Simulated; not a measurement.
# Dy2Sb4Ag2, PBE: a self-consistent calculation at fixed positions

Program: an electronic-structure code (development build), plane waves with its own PAW datasets. The cell matches entry 1509300 of the Crystallography Open Database, at 0.961 times its volume per atom.

## Input

Lengths are in Å, energies in eV and positions fractional. Keys for the starting density, mixing and convergence are left out.

```yaml
crystal:
  lattice:
    - [4.2094783, 0.0, 0.0]
    - [0.0, 4.2094783, 0.0]
    - [0.0, 0.0, 10.31695211]
  atoms:
    - { symbol: Dy, position: [0.25, 0.25, 0.2651], spin: 5.0 }
    - { symbol: Dy, position: [0.75, 0.75, 0.7349], spin: -5.0 }
    - { symbol: Sb, position: [0.25, 0.25, 0.8148], spin: 0.0 }
    - { symbol: Sb, position: [0.75, 0.75, 0.1852], spin: 0.0 }
    - { symbol: Ag, position: [0.75, 0.25, 0.0], spin: 0.0 }
    - { symbol: Ag, position: [0.25, 0.75, 0.0], spin: 0.0 }
    - { symbol: Sb, position: [0.75, 0.25, 0.5], spin: 0.0 }
    - { symbol: Sb, position: [0.25, 0.75, 0.5], spin: 0.0 }
kpoints:
  mp_grid: { grid: [4, 4, 2], shift: [0.5, 0.5, 0.0] }
magnetization:
  spin_polarized: true
scf:
  occupations: { method: cold, width: 0.0262 }
hamiltonian:
  pseudopotentials: { kind: paw }
  xc: pbe
basis:
  ecutwfc: 420
```

## Result

- Free energy: -62334.2648 eV per cell, -7791.7831 eV per atom (its zero depends on the PAW datasets)
- Energy extrapolated to zero smearing: -62334.2659 eV per cell
- Valence electrons: 138
- k-points at the start of the run: 16 (the crystal's symmetry wasn't imposed)
- Spin: collinear
- Total spin moment of the cell: about 0.0 μB

Electrons near each atom are the smooth valence density's integral over a sphere (radii in Å: Dy 1.40, Sb 1.40, Ag 1.40). The spheres may overlap, only waves up to 11 Å⁻¹ are summed, and the values aren't ionic charges. The spin moments are the program's own, from other spheres that don't overlap.

| Atom | Electrons | Spin moment, μB |
|---|---|---|
| Dy 1 | 17.87 | 4.66 |
| Dy 2 | 17.87 | -4.66 |
| Sb 3 | 13.29 | 0.00 |
| Sb 4 | 13.29 | 0.00 |
| Ag 5 | 18.14 | 0.00 |
| Ag 6 | 18.14 | 0.00 |
| Sb 7 | 13.20 | 0.00 |
| Sb 8 | 13.20 | 0.00 |

Long-wave Fourier components of the smooth valence density, as its integral over the cell times exp(-iG·r), in electrons:

| h k l | d, Å | Re | Im |
|---|---|---|---|
| 0 0 1 | 10.317 | 15.8 | 0.00 |
| 0 0 2 | 5.159 | 7.61 | 0.00 |
| 0 1 1 | 3.897 | -9.65 | 0.00 |
| 0 1 -1 | 3.897 | 9.65 | 0.00 |
| 1 0 1 | 3.897 | -9.65 | 0.00 |
| 1 0 -1 | 3.897 | 9.65 | 0.00 |
| 0 0 3 | 3.439 | -2.83 | 0.00 |
| 0 1 2 | 3.261 | 18.9 | 0.00 |
| 0 1 -2 | 3.261 | -18.9 | 0.00 |
| 1 0 2 | 3.261 | 18.9 | 0.00 |
| 1 0 -2 | 3.261 | -18.9 | 0.00 |
| 1 1 0 | 2.977 | 0.24 | 0.00 |
| 1 -1 0 | 2.977 | -0.24 | 0.00 |
| 1 1 1 | 2.860 | 2.85 | 0.01 |

A later search on this cell and these settings reached a state 2.0 meV per atom lower, so the state above isn't the ground state. An open f shell has many self-consistent states, and a run often ends in a higher one.
